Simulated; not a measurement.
# Co5Nd, r2SCAN: a self-consistent calculation at fixed positions

Program: an electronic-structure code (development build), plane waves with its own PAW datasets. The cell is a slab in vacuum. It was generated, and needn't be a real material.

## Input

Lengths are in Å, energies in eV and positions fractional. Keys for the starting density, mixing and convergence are left out.

```yaml
crystal:
  lattice:
    - [4.918573, 0.0, 0.0]
    - [2.456031, -4.267628, 0.0]
    - [0.0, 0.0, 18.97661249]
  atoms:
    - { symbol: Co, position: [0.671059, 0.648748, 0.44791978], spin: 3.0 }
    - { symbol: Co, position: [0.323721, 0.327977, 0.45691094], spin: 3.0 }
    - { symbol: Co, position: [0.004747, 0.481714, 0.55103295], spin: 3.0 }
    - { symbol: Co, position: [0.519919, 0.987335, 0.55208023], spin: 3.0 }
    - { symbol: Co, position: [0.489719, 0.499504, 0.54641663], spin: 3.0 }
    - { symbol: Nd, position: [0.975224, 0.999206, 0.44951369], spin: 3.0 }
kpoints:
  mp_grid: { grid: [4, 4, 1], shift: [0.5, 0.0, 0.0] }
magnetization:
  spin_polarized: true
scf:
  occupations: { method: fermi_dirac }
hamiltonian:
  pseudopotentials: { kind: paw }
  xc: r2scan
efield:
  axis: 3
  dipole_correction: true
  amplitude: -0.198
basis:
  ecutwfc: 500
```

## Result

- Free energy: -32997.6311 eV per cell, -5499.6052 eV per atom (its zero depends on the PAW datasets)
- Energy extrapolated to zero smearing: -32997.5387 eV per cell
- Valence electrons: 99
- k-points at the start of the run: 8
- Spin: collinear
- Total spin moment of the cell: about 5.1 μB

Electrons near each atom are the smooth valence density's integral over a sphere (radii in Å: Co 1.39, Nd 1.40). The spheres may overlap, only waves up to 11 Å⁻¹ are summed, and the values aren't ionic charges. The spin moments are the program's own, from other spheres that don't overlap.

| Atom | Electrons | Spin moment, μB |
|---|---|---|
| Co 1 | 16.60 | 1.82 |
| Co 2 | 16.82 | 1.79 |
| Co 3 | 16.69 | 1.98 |
| Co 4 | 16.63 | 1.96 |
| Co 5 | 16.76 | 1.93 |
| Nd 6 | 11.62 | -3.32 |

Long-wave Fourier components of the smooth valence density, as its integral over the cell times exp(-iG·r), in electrons:

| h k l | d, Å | Re | Im |
|---|---|---|---|
| 0 0 1 | 18.977 | -93.2 | 1.44 |
| 0 0 2 | 9.488 | 77.3 | -2.88 |
| 0 0 3 | 6.325 | -54.2 | 4.20 |
| 0 0 4 | 4.744 | 28.0 | -5.17 |
| 0 1 0 | 4.268 | -20.7 | -1.64 |
| 1 0 0 | 4.263 | -18.6 | 1.63 |
| 1 1 0 | 4.260 | -19.9 | 0.61 |
| 0 1 1 | 4.164 | 20.2 | -0.43 |
| 0 1 -1 | 4.164 | 19.3 | 3.95 |
| 1 0 1 | 4.159 | 18.7 | -4.25 |
| 1 0 -1 | 4.159 | 16.9 | 1.62 |
| 1 1 1 | 4.157 | 18.0 | -4.23 |
| 1 1 -1 | 4.157 | 19.5 | 2.71 |
| 0 1 2 | 3.892 | -18.0 | 1.95 |

This state isn't known to be the ground state. An open f shell has many self-consistent states, and a run often ends in a higher one.
